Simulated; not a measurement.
# Mg4, PBE: a self-consistent calculation at fixed positions

Program: an electronic-structure code (development build), plane waves with its own PAW datasets. The cell is strained, with displaced atoms. It was generated, and needn't be a real material.

## Input

Lengths are in Å, energies in eV and positions fractional. Keys for the starting density, mixing and convergence are left out.

```yaml
crystal:
  lattice:
    - [4.653779, 2.708467, -0.071404]
    - [-1.52902, 2.669946, 0.021101]
    - [3.01628, 0.015462, 5.161219]
  atoms:
    - { symbol: Mg, position: [0.032151, 0.617381, 0.234919] }
    - { symbol: Mg, position: [0.553217, 0.062829, 0.247406] }
    - { symbol: Mg, position: [0.472118, 0.932689, 0.745795] }
    - { symbol: Mg, position: [0.963892, 0.355939, 0.755221] }
kpoints:
  mp_grid: { grid: [4, 6, 4], shift: [0.0, 0.5, 0.0] }
magnetization:
  spin_polarized: false
scf:
  occupations: { method: fermi_dirac }
  lower_state_search: "off"
hamiltonian:
  pseudopotentials: { kind: paw }
  xc: pbe
basis:
  ecutwfc: 420
```

## Result

- Free energy: -7695.0885 eV per cell, -1923.7721 eV per atom (its zero depends on the PAW datasets)
- Energy extrapolated to zero smearing: -7695.0696 eV per cell
- Valence electrons: 40
- k-points at the start of the run: 48
- Spin: not polarised

Electrons near each atom are the smooth valence density's integral over a sphere (radii in Å: Mg 1.40). The spheres may overlap, only waves up to 11 Å⁻¹ are summed, and the values aren't ionic charges.

| Atom | Electrons |
|---|---|
| Mg 1 | 8.94 |
| Mg 2 | 8.94 |
| Mg 3 | 8.94 |
| Mg 4 | 8.94 |

Long-wave Fourier components of the smooth valence density, as its integral over the cell times exp(-iG·r), in electrons:

| h k l | d, Å | Re | Im |
|---|---|---|---|
| 0 0 1 | 5.206 | 1.02 | 0.03 |
| 1 0 0 | 4.834 | 0.21 | 1.52 |
| 1 0 1 | 4.731 | 1.81 | -0.36 |
| 0 1 0 | 2.961 | 3.36 | -0.62 |
| 1 0 -1 | 2.952 | 0.40 | 0.28 |
| 0 1 -1 | 2.940 | -5.34 | -0.62 |
| 1 0 2 | 2.883 | -0.41 | -1.53 |
| 2 0 1 | 2.692 | -11.3 | 0.64 |
| 1 1 0 | 2.679 | -17.3 | 0.04 |
| 1 -1 1 | 2.663 | -10.3 | 0.47 |
| 0 0 2 | 2.603 | -26.3 | -1.38 |
| 2 0 0 | 2.417 | 22.5 | -1.47 |
| 1 -1 0 | 2.395 | -22.8 | 1.92 |
| 1 1 -1 | 2.384 | -18.9 | -0.07 |

This state isn't known to be the ground state.
